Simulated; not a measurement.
# Mo6Te12Ge4Ba2, a composed functional: a self-consistent calculation at fixed positions

Program: an electronic-structure code (development build), plane waves with its own PAW datasets. The cell is a stack of two films. It was generated, and needn't be a real material.

## Input

Lengths are in Å, energies in eV and positions fractional. Keys for the starting density, mixing and convergence are left out.

```yaml
crystal:
  lattice:
    - [4.157475, 0.000568, 0.003234]
    - [1.19816, 14.032357, 0.057294]
    - [0.008961, 0.046242, 11.574242]
  atoms:
    - { symbol: Mo, position: [0.902543, 0.99209, 0.079608] }
    - { symbol: Mo, position: [0.416984, 0.98987, 0.299361] }
    - { symbol: Mo, position: [0.902632, 0.997102, 0.534031] }
    - { symbol: Mo, position: [0.403946, 0.481827, 0.154494] }
    - { symbol: Mo, position: [0.929564, 0.488242, 0.385254] }
    - { symbol: Mo, position: [0.398132, 0.48894, 0.619666] }
    - { symbol: Te, position: [0.865923, 0.363268, 0.068761] }
    - { symbol: Te, position: [0.417911, 0.352379, 0.308223] }
    - { symbol: Te, position: [0.914823, 0.371468, 0.523587] }
    - { symbol: Te, position: [0.409733, 0.868961, 0.149959] }
    - { symbol: Te, position: [0.922929, 0.866389, 0.383735] }
    - { symbol: Te, position: [0.424347, 0.867754, 0.609291] }
    - { symbol: Te, position: [0.904767, 0.625624, 0.077126] }
    - { symbol: Te, position: [0.409532, 0.612211, 0.297511] }
    - { symbol: Te, position: [0.885559, 0.621991, 0.523614] }
    - { symbol: Te, position: [0.430093, 0.121015, 0.154608] }
    - { symbol: Te, position: [0.936022, 0.113199, 0.383374] }
    - { symbol: Te, position: [0.443263, 0.108445, 0.599368] }
    - { symbol: Ge, position: [0.754457, 0.615192, 0.847999] }
    - { symbol: Ge, position: [0.423874, 0.194304, 0.788688] }
    - { symbol: Ge, position: [0.668453, 0.810068, 0.83182] }
    - { symbol: Ge, position: [0.928724, 0.234651, 0.889523] }
    - { symbol: Ba, position: [0.369699, 0.432019, 0.867039] }
    - { symbol: Ba, position: [0.071908, 0.00508, 0.807178] }
kpoints:
  mp_grid: { grid: [4, 2, 2], shift: [0.0, 0.0, 0.5] }
magnetization:
  spin_polarized: false
scf:
  occupations: { method: fermi_dirac }
  lower_state_search: "off"
hamiltonian:
  pseudopotentials: { kind: paw }
  xc: { exchange: b88, correlation: pbe }
basis:
  ecutwfc: 420
```

## Result

- Free energy: -143001.9285 eV per cell, -5958.4137 eV per atom (its zero depends on the PAW datasets)
- Energy extrapolated to zero smearing: -143001.6065 eV per cell
- Valence electrons: 352
- k-points at the start of the run: 8
- Spin: not polarised

Electrons near each atom are the smooth valence density's integral over a sphere (radii in Å: Mo 1.40, Te 1.40, Ge 1.40, Ba 1.40). The spheres may overlap, only waves up to 11 Å⁻¹ are summed, and the values aren't ionic charges.

| Atom | Electrons |
|---|---|
| Mo 1 | 12.39 |
| Mo 2 | 12.87 |
| Mo 3 | 13.03 |
| Mo 4 | 12.76 |
| Mo 5 | 12.96 |
| Mo 6 | 12.33 |
| Te 7 | 14.22 |
| Te 8 | 14.19 |
| Te 9 | 14.38 |
| Te 10 | 14.28 |
| Te 11 | 14.22 |
| Te 12 | 14.12 |
| Te 13 | 14.05 |
| Te 14 | 14.24 |
| Te 15 | 14.18 |
| Te 16 | 14.22 |
| Te 17 | 14.33 |
| Te 18 | 14.35 |
| Ge 19 | 12.63 |
| Ge 20 | 13.08 |
| Ge 21 | 12.56 |
| Ge 22 | 12.92 |
| Ba 23 | 7.49 |
| Ba 24 | 7.48 |

Long-wave Fourier components of the smooth valence density, as its integral over the cell times exp(-iG·r), in electrons:

| h k l | d, Å | Re | Im |
|---|---|---|---|
| 0 1 0 | 14.032 | 4.08 | -10.3 |
| 0 0 1 | 11.574 | -22.4 | -31.8 |
| 0 1 1 | 8.964 | -5.06 | 0.78 |
| 0 1 -1 | 8.894 | -12.0 | -9.23 |
| 0 2 0 | 7.016 | 54.2 | 0.12 |
| 0 2 1 | 6.021 | -18.2 | -38.1 |
| 0 2 -1 | 5.979 | -38.5 | 29.9 |
| 0 0 2 | 5.787 | 2.05 | -4.38 |
| 0 1 2 | 5.365 | -6.56 | -9.89 |
| 0 1 -2 | 5.335 | -17.2 | 7.95 |
| 0 3 0 | 4.677 | -7.39 | 12.2 |
| 0 2 2 | 4.482 | 17.0 | -23.8 |
| 0 2 -2 | 4.447 | 3.38 | 36.8 |
| 0 3 1 | 4.349 | 0.84 | -8.29 |

This state isn't known to be the ground state.
